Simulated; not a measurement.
# ReP6YCa2, PBE: a self-consistent calculation at fixed positions

Program: an electronic-structure code (development build), plane waves with its own PAW datasets. The cell is a known structure type with other elements put in, at an estimated volume. It was generated, and needn't be a real material.

## Input

Lengths are in Å, energies in eV and positions fractional. Keys for the starting density, mixing and convergence are left out.

```yaml
crystal:
  lattice:
    - [0.0, 4.532857, 4.532857]
    - [4.532857, 0.0, 4.532857]
    - [4.532857, 4.532857, 0.0]
  atoms:
    - { symbol: Re, position: [0.0, 0.0, 0.0] }
    - { symbol: P, position: [0.75, 0.25, 0.25] }
    - { symbol: P, position: [0.25, 0.75, 0.25] }
    - { symbol: P, position: [0.25, 0.75, 0.75] }
    - { symbol: P, position: [0.75, 0.25, 0.75] }
    - { symbol: P, position: [0.25, 0.25, 0.75] }
    - { symbol: P, position: [0.75, 0.75, 0.25] }
    - { symbol: "Y", position: [0.5, 0.5, 0.5] }
    - { symbol: Ca, position: [0.25, 0.25, 0.25] }
    - { symbol: Ca, position: [0.75, 0.75, 0.75] }
kpoints:
  mp_grid: { grid: [4, 4, 4], shift: [0.0, 0.0, 0.0] }
magnetization:
  spin_polarized: false
scf:
  occupations: { method: fermi_dirac }
  lower_state_search: "off"
hamiltonian:
  pseudopotentials: { kind: paw }
  xc: pbe
basis:
  ecutwfc: 420
```

## Result

- Free energy: -22882.2082 eV per cell, -2288.2208 eV per atom (its zero depends on the PAW datasets)
- Energy extrapolated to zero smearing: -22882.0986 eV per cell
- Valence electrons: 76
- k-points at the start of the run: 8
- Spin: not polarised

Electrons near each atom are the smooth valence density's integral over a sphere (radii in Å: Re 1.40, P 1.39, Y 1.40, Ca 1.40). The spheres may overlap, only waves up to 11 Å⁻¹ are summed, and the values aren't ionic charges.

| Atom | Electrons |
|---|---|
| Re 1 | 14.50 |
| P 2 | 4.83 |
| P 3 | 4.83 |
| P 4 | 4.83 |
| P 5 | 4.83 |
| P 6 | 4.83 |
| P 7 | 4.83 |
| Y 8 | 10.42 |
| Ca 9 | 8.37 |
| Ca 10 | 8.37 |

Long-wave Fourier components of the smooth valence density, as its integral over the cell times exp(-iG·r), in electrons:

| h k l | d, Å | Re | Im |
|---|---|---|---|
| 0 0 1 | 5.234 | 3.58 | 0.00 |
| 0 1 0 | 5.234 | 3.58 | 0.00 |
| 1 0 0 | 5.234 | 3.58 | 0.00 |
| 1 1 1 | 5.234 | 3.58 | 0.00 |
| 0 1 1 | 4.533 | 11.0 | 0.00 |
| 1 0 1 | 4.533 | 11.0 | 0.00 |
| 1 1 0 | 4.533 | 11.0 | 0.00 |
| 0 1 -1 | 3.205 | 22.3 | 0.00 |
| 1 0 -1 | 3.205 | 22.3 | 0.00 |
| 1 1 2 | 3.205 | 22.3 | 0.00 |
| 1 -1 0 | 3.205 | 22.3 | 0.00 |
| 1 2 1 | 3.205 | 22.3 | 0.00 |
| 2 1 1 | 3.205 | 22.3 | 0.00 |
| 0 1 2 | 2.733 | 2.70 | 0.00 |

This state isn't known to be the ground state.
